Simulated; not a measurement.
# RbCd4As3Er, PBE: a self-consistent calculation at fixed positions

Program: an electronic-structure code (development build), plane waves with its own PAW datasets. The cell is a crystal's, with a point defect. It was generated, and needn't be a real material.

## Input

Lengths are in Å, energies in eV and positions fractional. Keys for the starting density, mixing and convergence are left out.

```yaml
crystal:
  lattice:
    - [4.740859, -0.045202, -0.034408]
    - [-2.409575, 4.080862, 0.071214]
    - [-2.478167, 1.546978, 12.958298]
  atoms:
    - { symbol: Rb, position: [0.509899, 0.531013, 0.501249] }
    - { symbol: Cd, position: [0.070922, 0.916796, 0.25801] }
    - { symbol: Cd, position: [0.921649, 0.084339, 0.749543] }
    - { symbol: Cd, position: [0.310332, 0.691454, 0.898771] }
    - { symbol: Cd, position: [0.69494, 0.299636, 0.094883] }
    - { symbol: As, position: [0.257683, 0.79251, 0.695119] }
    - { symbol: As, position: [0.790607, 0.252544, 0.317958] }
    - { symbol: As, position: [0.015894, 0.039413, 0.997839] }
    - { symbol: Er, position: [0.376331, 0.658888, 0.172436] }
kpoints:
  mp_grid: { grid: [5, 5, 2], shift: [0.0, 0.5, 0.0] }
magnetization:
  spin_polarized: false
scf:
  occupations: { method: fermi_dirac }
  lower_state_search: "off"
hamiltonian:
  pseudopotentials: { kind: paw }
  xc: pbe
basis:
  ecutwfc: 420
```

## Result

- Free energy: -62941.2341 eV per cell, -6993.4705 eV per atom (its zero depends on the PAW datasets)
- Energy extrapolated to zero smearing: -62940.9576 eV per cell
- Valence electrons: 156
- k-points at the start of the run: 26
- Spin: not polarised

Electrons near each atom are the smooth valence density's integral over a sphere (radii in Å: Rb 1.40, Cd 1.40, As 1.40, Er 1.40). The spheres may overlap, only waves up to 11 Å⁻¹ are summed, and the values aren't ionic charges.

| Atom | Electrons |
|---|---|
| Rb 1 | 7.46 |
| Cd 2 | 18.87 |
| Cd 3 | 18.64 |
| Cd 4 | 18.68 |
| Cd 5 | 18.87 |
| As 6 | 13.96 |
| As 7 | 13.98 |
| As 8 | 13.86 |
| Er 9 | 20.17 |

Long-wave Fourier components of the smooth valence density, as its integral over the cell times exp(-iG·r), in electrons:

| h k l | d, Å | Re | Im |
|---|---|---|---|
| 0 0 1 | 12.919 | 35.9 | -17.5 |
| 0 0 2 | 6.459 | -33.8 | -12.3 |
| 0 0 3 | 4.306 | 4.79 | -0.98 |
| 1 -1 -1 | 4.115 | 11.6 | 7.51 |
| 1 0 0 | 4.038 | 13.4 | -12.3 |
| 0 1 0 | 4.024 | 16.4 | 11.7 |
| 1 -1 0 | 4.015 | -16.3 | 20.9 |
| 0 1 1 | 3.992 | -7.79 | 13.4 |
| 1 0 -1 | 3.972 | -13.0 | -13.7 |
| 1 -1 -2 | 3.833 | 17.9 | -10.6 |
| 1 0 1 | 3.745 | 14.0 | -0.29 |
| 0 1 -1 | 3.707 | 11.9 | -7.47 |
| 0 1 2 | 3.634 | -21.3 | -5.52 |
| 1 -1 1 | 3.604 | -24.0 | 11.5 |

This state isn't known to be the ground state.
